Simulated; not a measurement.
# Fe2Ni4S8, r2SCAN: a self-consistent calculation at fixed positions

Program: an electronic-structure code (development build), plane waves with its own PAW datasets. The cell matches entry 9000978 of the Crystallography Open Database, at 1.035 times its volume per atom.

## Input

Lengths are in Å, energies in eV and positions fractional. Keys for the starting density, mixing and convergence are left out.

```yaml
crystal:
  lattice:
    - [0.0, 4.78694529, 4.78694529]
    - [4.78694529, 0.0, 4.78694529]
    - [4.78694529, 4.78694529, 0.0]
  atoms:
    - { symbol: Fe, position: [0.125, 0.125, 0.125] }
    - { symbol: Fe, position: [0.875, 0.875, 0.875] }
    - { symbol: Ni, position: [0.5, 0.5, 0.5] }
    - { symbol: Ni, position: [0.0, 0.5, 0.5] }
    - { symbol: Ni, position: [0.5, 0.5, 0.0] }
    - { symbol: Ni, position: [0.5, 0.0, 0.5] }
    - { symbol: S, position: [0.259, 0.259, 0.259] }
    - { symbol: S, position: [0.277, 0.741, 0.741] }
    - { symbol: S, position: [0.259, 0.259, 0.723] }
    - { symbol: S, position: [0.741, 0.277, 0.741] }
    - { symbol: S, position: [0.723, 0.259, 0.259] }
    - { symbol: S, position: [0.741, 0.741, 0.741] }
    - { symbol: S, position: [0.259, 0.723, 0.259] }
    - { symbol: S, position: [0.741, 0.741, 0.277] }
kpoints:
  mp_grid: { grid: [3, 3, 3], shift: [0.0, 0.0, 0.0] }
magnetization:
  spin_polarized: false
scf:
  occupations: { method: fermi_dirac }
  lower_state_search: "off"
hamiltonian:
  pseudopotentials: { kind: paw }
  xc: r2scan
basis:
  ecutwfc: 500
```

## Result

- Free energy: -39604.5559 eV per cell, -2828.8969 eV per atom (its zero depends on the PAW datasets)
- Energy extrapolated to zero smearing: -39604.4165 eV per cell
- Valence electrons: 152
- k-points at the start of the run: 4
- Spin: not polarised

Electrons near each atom are the smooth valence density's integral over a sphere (radii in Å: Fe 1.40, Ni 1.38, S 1.32). The spheres may overlap, only waves up to 11 Å⁻¹ are summed, and the values aren't ionic charges.

| Atom | Electrons |
|---|---|
| Fe 1 | 15.89 |
| Fe 2 | 15.89 |
| Ni 3 | 17.98 |
| Ni 4 | 17.98 |
| Ni 5 | 17.98 |
| Ni 6 | 17.98 |
| S 7 | 5.46 |
| S 8 | 5.46 |
| S 9 | 5.46 |
| S 10 | 5.46 |
| S 11 | 5.46 |
| S 12 | 5.46 |
| S 13 | 5.46 |
| S 14 | 5.46 |

Long-wave Fourier components of the smooth valence density, as its integral over the cell times exp(-iG·r), in electrons:

| h k l | d, Å | Re | Im |
|---|---|---|---|
| 0 0 1 | 5.527 | -15.6 | 0.00 |
| 0 1 0 | 5.527 | -15.6 | 0.00 |
| 1 0 0 | 5.527 | -15.6 | 0.00 |
| 1 1 1 | 5.527 | 15.6 | 0.00 |
| 1 2 1 | 3.385 | -24.5 | 0.00 |
| 2 1 1 | 3.385 | -24.5 | 0.00 |
| 0 1 -1 | 3.385 | 24.5 | 0.00 |
| 1 0 -1 | 3.385 | 24.5 | 0.00 |
| 1 1 2 | 3.385 | -24.5 | 0.00 |
| 1 -1 0 | 3.385 | 24.5 | 0.00 |
| 0 1 2 | 2.887 | -41.9 | 0.00 |
| 0 2 1 | 2.887 | -41.9 | 0.00 |
| 1 0 2 | 2.887 | -41.9 | 0.00 |
| 1 1 -1 | 2.887 | 41.9 | 0.00 |

This state isn't known to be the ground state.
